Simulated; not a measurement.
# Sn2Pd2Co2, r2SCAN: a self-consistent calculation at fixed positions

Program: an electronic-structure code (development build), plane waves with its own PAW datasets. The cell is a known structure type with other elements put in, at an estimated volume. It was generated, and needn't be a real material.

## Input

Lengths are in Å, energies in eV and positions fractional. Keys for the starting density, mixing and convergence are left out.

```yaml
crystal:
  lattice:
    - [2.091963, 3.623381, 0.0]
    - [-2.091963, 3.623381, 0.0]
    - [0.0, 0.0, 5.288807]
  atoms:
    - { symbol: Sn, position: [0.3333, 0.3334, 0.25] }
    - { symbol: Sn, position: [0.6666, 0.6667, 0.75] }
    - { symbol: Pd, position: [0.3333, 0.3334, 0.75] }
    - { symbol: Pd, position: [0.6666, 0.6667, 0.25] }
    - { symbol: Co, position: [0.0, 0.0, 0.0] }
    - { symbol: Co, position: [0.0, 0.0, 0.5] }
kpoints:
  mp_grid: { grid: [5, 5, 4], shift: [0.0, 0.0, 0.5] }
magnetization:
  spin_polarized: false
scf:
  occupations: { method: methfessel_paxton, width: 0.0721 }
  lower_state_search: "off"
hamiltonian:
  pseudopotentials: { kind: paw }
  xc: r2scan
basis:
  ecutwfc: 500
```

## Result

- Free energy: -36310.1468 eV per cell, -6051.6911 eV per atom (its zero depends on the PAW datasets)
- Energy extrapolated to zero smearing: -36310.1471 eV per cell
- Valence electrons: 98
- k-points at the start of the run: 18
- Spin: not polarised

Electrons near each atom are the smooth valence density's integral over a sphere (radii in Å: Sn 1.40, Pd 1.40, Co 1.39). The spheres may overlap, only waves up to 11 Å⁻¹ are summed, and the values aren't ionic charges.

| Atom | Electrons |
|---|---|
| Sn 1 | 12.86 |
| Sn 2 | 12.86 |
| Pd 3 | 17.99 |
| Pd 4 | 17.99 |
| Co 5 | 16.86 |
| Co 6 | 16.86 |

Long-wave Fourier components of the smooth valence density, as its integral over the cell times exp(-iG·r), in electrons:

| h k l | d, Å | Re | Im |
|---|---|---|---|
| 0 1 0 | 3.623 | 4.90 | 0.01 |
| 1 0 0 | 3.623 | 4.90 | -0.01 |
| 1 1 0 | 3.623 | 4.91 | 0.00 |
| 0 1 1 | 2.989 | 6.10 | 0.00 |
| 0 1 -1 | 2.989 | -6.10 | 0.00 |
| 1 0 1 | 2.989 | 6.10 | 0.00 |
| 1 0 -1 | 2.989 | -6.10 | 0.00 |
| 1 1 1 | 2.989 | -6.10 | 0.00 |
| 1 1 -1 | 2.989 | 6.10 | 0.00 |
| 0 0 2 | 2.644 | -11.9 | 0.00 |
| 0 1 2 | 2.136 | 34.1 | 0.00 |
| 0 1 -2 | 2.136 | 34.1 | 0.00 |
| 1 0 2 | 2.136 | 34.1 | 0.00 |
| 1 0 -2 | 2.136 | 34.1 | 0.00 |

This state isn't known to be the ground state.
